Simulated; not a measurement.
# NCu3, PBE +U with spin-orbit coupling: a self-consistent calculation at fixed positions

Program: an electronic-structure code (development build), plane waves with its own PAW datasets. The cell matches entry 1536894 of the Crystallography Open Database, at 0.991 times its volume per atom.

## Input

Lengths are in Å, energies in eV and positions fractional. Keys for the starting density, mixing and convergence are left out.

```yaml
crystal:
  lattice:
    - [3.80213924, 0.0, 0.0]
    - [0.0, 3.80213924, 0.0]
    - [0.0, 0.0, 3.80213924]
  atoms:
    - { symbol: "N", position: [0.0, 0.0, 0.0] }
    - { symbol: Cu, position: [0.5, 0.0, 0.0], spin: 1, spin_axis: [0.0, 0.0, 1.0] }
    - { symbol: Cu, position: [0.0, 0.5, 0.0], spin: 1, spin_axis: [0.0, 0.0, 1.0] }
    - { symbol: Cu, position: [0.0, 0.0, 0.5], spin: 1, spin_axis: [0.0, 0.0, 1.0] }
kpoints:
  mp_grid: { grid: [5, 5, 5], shift: [0.5, 0.5, 0.5] }
magnetization:
  noncollinear: true
  spin_orbit: true
scf:
  occupations: { method: fermi_dirac, width: 0.1442 }
hamiltonian:
  pseudopotentials: { kind: paw_fr }
  xc: pbe
  hubbard:
    projectors: all-electron-ortho-atomic
    sites: [{ species: Cu, l: d, u_eff: 1.67 }]
basis:
  ecutwfc: 420
```

## Result

- Free energy: -20258.7633 eV per cell, -5064.6908 eV per atom (its zero depends on the PAW datasets)
- Energy extrapolated to zero smearing: -20258.7539 eV per cell
- Valence electrons: 62
- k-points at the start of the run: 18
- Spin: spinor wavefunctions, with every site's spin moment under 0.01 μB

Electrons near each atom are the smooth valence density's integral over a sphere (radii in Å: N 1.02, Cu 1.40). The spheres may overlap, only waves up to 11 Å⁻¹ are summed, and the values aren't ionic charges.

| Atom | Electrons |
|---|---|
| N 1 | 5.12 |
| Cu 2 | 19.12 |
| Cu 3 | 19.12 |
| Cu 4 | 19.12 |

Eigenvalues of the Hubbard occupation matrices (spin and orbital together):

- Cu 2 3d: 0.89 0.89 0.99 0.99 0.99 0.99 0.99 0.99 1.00 1.00
- Cu 3 3d: 0.89 0.89 0.99 0.99 0.99 0.99 0.99 0.99 1.00 1.00
- Cu 4 3d: 0.89 0.89 0.99 0.99 0.99 0.99 0.99 0.99 1.00 1.00

Long-wave Fourier components of the smooth valence density, as its integral over the cell times exp(-iG·r), in electrons:

| h k l | d, Å | Re | Im |
|---|---|---|---|
| 0 0 1 | 3.802 | 19.8 | 0.00 |
| 0 1 0 | 3.802 | 19.8 | 0.00 |
| 1 0 0 | 3.802 | 19.8 | 0.00 |
| 0 1 1 | 2.688 | -10.7 | 0.00 |
| 0 1 -1 | 2.688 | -10.7 | 0.00 |
| 1 0 1 | 2.688 | -10.7 | 0.00 |
| 1 0 -1 | 2.688 | -10.7 | 0.00 |
| 1 1 0 | 2.688 | -10.7 | 0.00 |
| 1 -1 0 | 2.688 | -10.7 | 0.00 |
| 1 1 1 | 2.195 | -34.2 | 0.00 |
| 1 1 -1 | 2.195 | -34.2 | 0.00 |
| 1 -1 1 | 2.195 | -34.2 | 0.00 |
| 1 -1 -1 | 2.195 | -34.2 | 0.00 |
| 0 0 2 | 1.901 | 34.7 | 0.00 |

This state isn't known to be the ground state.
